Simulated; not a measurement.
# Pt2O2, r2SCAN: a self-consistent calculation at fixed positions

Program: an electronic-structure code (development build), plane waves with its own PAW datasets. The cell is disordered. It was generated, and needn't be a real material.

## Input

Lengths are in Å, energies in eV and positions fractional. Keys for the starting density, mixing and convergence are left out.

```yaml
crystal:
  lattice:
    - [3.702934, 0.480569, 0.436525]
    - [0.340501, 3.779788, -0.079743]
    - [-0.122093, 0.032161, 3.997891]
  atoms:
    - { symbol: Pt, position: [0.645145, 0.918453, 0.763717] }
    - { symbol: Pt, position: [0.172963, 0.660031, 0.227704] }
    - { symbol: O, position: [0.078367, 0.269531, 0.655821] }
    - { symbol: O, position: [0.740614, 0.305494, 0.331182] }
kpoints:
  mp_grid: { grid: [5, 5, 5], shift: [0.5, 0.0, 0.5] }
magnetization:
  spin_polarized: false
scf:
  occupations: { method: fermi_dirac, width: 0.0144 }
  lower_state_search: "off"
hamiltonian:
  pseudopotentials: { kind: paw }
  xc: r2scan
basis:
  ecutwfc: 500
```

## Result

- Free energy: -26201.2267 eV per cell, -6550.3067 eV per atom (its zero depends on the PAW datasets)
- Energy extrapolated to zero smearing: -26201.2253 eV per cell
- Valence electrons: 48
- k-points at the start of the run: 63
- Spin: not polarised

Electrons near each atom are the smooth valence density's integral over a sphere (radii in Å: Pt 1.40, O 0.95). The spheres may overlap, only waves up to 11 Å⁻¹ are summed, and the values aren't ionic charges.

| Atom | Electrons |
|---|---|
| Pt 1 | 16.60 |
| Pt 2 | 16.60 |
| O 3 | 5.39 |
| O 4 | 5.38 |

Long-wave Fourier components of the smooth valence density, as the integral over the cell of the density times exp(-iG·r), in electrons:

| h k l | d, Å | Re | Im |
|---|---|---|---|
| 0 0 1 | 3.982 | -2.10 | -0.13 |
| 0 1 0 | 3.706 | 2.02 | 7.61 |
| 1 0 0 | 3.657 | 2.07 | 1.32 |
| 1 1 0 | 2.939 | -2.85 | 8.58 |
| 1 0 1 | 2.827 | -13.5 | -9.13 |
| 0 1 -1 | 2.762 | -2.51 | -8.98 |
| 0 1 1 | 2.667 | 4.25 | 19.6 |
| 1 0 -1 | 2.578 | 8.84 | 5.50 |
| 1 1 1 | 2.419 | 4.98 | -13.4 |
| 1 -1 0 | 2.361 | -11.4 | 10.7 |
| 1 1 -1 | 2.314 | -5.87 | 19.3 |
| 1 -1 1 | 2.108 | -10.3 | 9.11 |
| 0 0 2 | 1.991 | -14.9 | -0.88 |
| 1 -1 -1 | 1.962 | 8.39 | -8.51 |

This state isn't known to be the ground state.
